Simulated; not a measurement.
# Pb2Dy2Au2, PBE: a self-consistent calculation at fixed positions

Program: an electronic-structure code (development build), plane waves with its own PAW datasets. The cell matches entry 1510122 of the Crystallography Open Database, at 1.025 times its volume per atom.

## Input

Lengths are in Å, energies in eV and positions fractional. Keys for the starting density, mixing and convergence are left out.

```yaml
crystal:
  lattice:
    - [0.0, 3.39155653, 3.39155653]
    - [3.39155653, 0.0, 3.39155653]
    - [6.78311306, 6.78311306, 0.0]
  atoms:
    - { symbol: Pb, position: [0.0, 0.0, 0.0] }
    - { symbol: Pb, position: [0.0, 0.0, 0.5] }
    - { symbol: Dy, position: [0.5, 0.5, 0.25], spin: 5.0 }
    - { symbol: Dy, position: [0.5, 0.5, 0.75], spin: -5.0 }
    - { symbol: Au, position: [0.25, 0.25, 0.125] }
    - { symbol: Au, position: [0.25, 0.25, 0.625] }
kpoints:
  mp_grid: { grid: [5, 5, 3], shift: [0.5, 0.5, 0.5] }
magnetization:
  spin_polarized: true
scf:
  occupations: { method: fermi_dirac }
hamiltonian:
  pseudopotentials: { kind: paw }
  xc: pbe
basis:
  ecutwfc: 420
```

## Result

- Free energy: -71326.1989 eV per cell, -11887.6998 eV per atom (its zero depends on the PAW datasets)
- Energy extrapolated to zero smearing: -71326.0254 eV per cell
- Valence electrons: 106
- k-points at the start of the run: 24
- Spin: collinear
- Total spin moment of the cell: about 0.0 μB

Electrons near each atom are the smooth valence density's integral over a sphere (radii in Å: Pb 1.40, Dy 1.40, Au 1.40). The spheres may overlap, only waves up to 11 Å⁻¹ are summed, and the values aren't ionic charges. The spin moments are the program's own, from other spheres that don't overlap.

| Atom | Electrons | Spin moment, μB |
|---|---|---|
| Pb 1 | 12.14 | 0.00 |
| Pb 2 | 12.14 | 0.00 |
| Dy 3 | 17.82 | 4.67 |
| Dy 4 | 17.82 | -4.67 |
| Au 5 | 17.99 | 0.00 |
| Au 6 | 17.99 | 0.00 |

Long-wave Fourier components of the smooth valence density, as its integral over the cell times exp(-iG·r), in electrons:

| h k l | d, Å | Re | Im |
|---|---|---|---|
| 0 1 0 | 3.916 | -10.6 | -28.4 |
| 0 0 2 | 3.916 | -10.6 | -28.4 |
| 1 0 0 | 3.916 | -10.6 | -28.4 |
| 1 1 2 | 3.916 | -10.6 | 28.4 |
| 1 0 2 | 3.392 | 18.3 | 0.01 |
| 0 1 2 | 3.392 | 18.3 | 0.01 |
| 1 1 0 | 3.392 | 18.3 | 0.01 |
| 1 2 2 | 2.398 | 50.6 | -0.01 |
| 0 1 -2 | 2.398 | 50.6 | 0.00 |
| 1 1 4 | 2.398 | 50.6 | -0.01 |
| 1 -1 0 | 2.398 | 50.6 | 0.00 |
| 2 1 2 | 2.398 | 50.6 | -0.01 |
| 1 0 -2 | 2.398 | 50.6 | 0.00 |
| 1 2 0 | 2.045 | -8.95 | 14.4 |

This state isn't known to be the ground state. An open f shell has many self-consistent states, and a run often ends in a higher one.
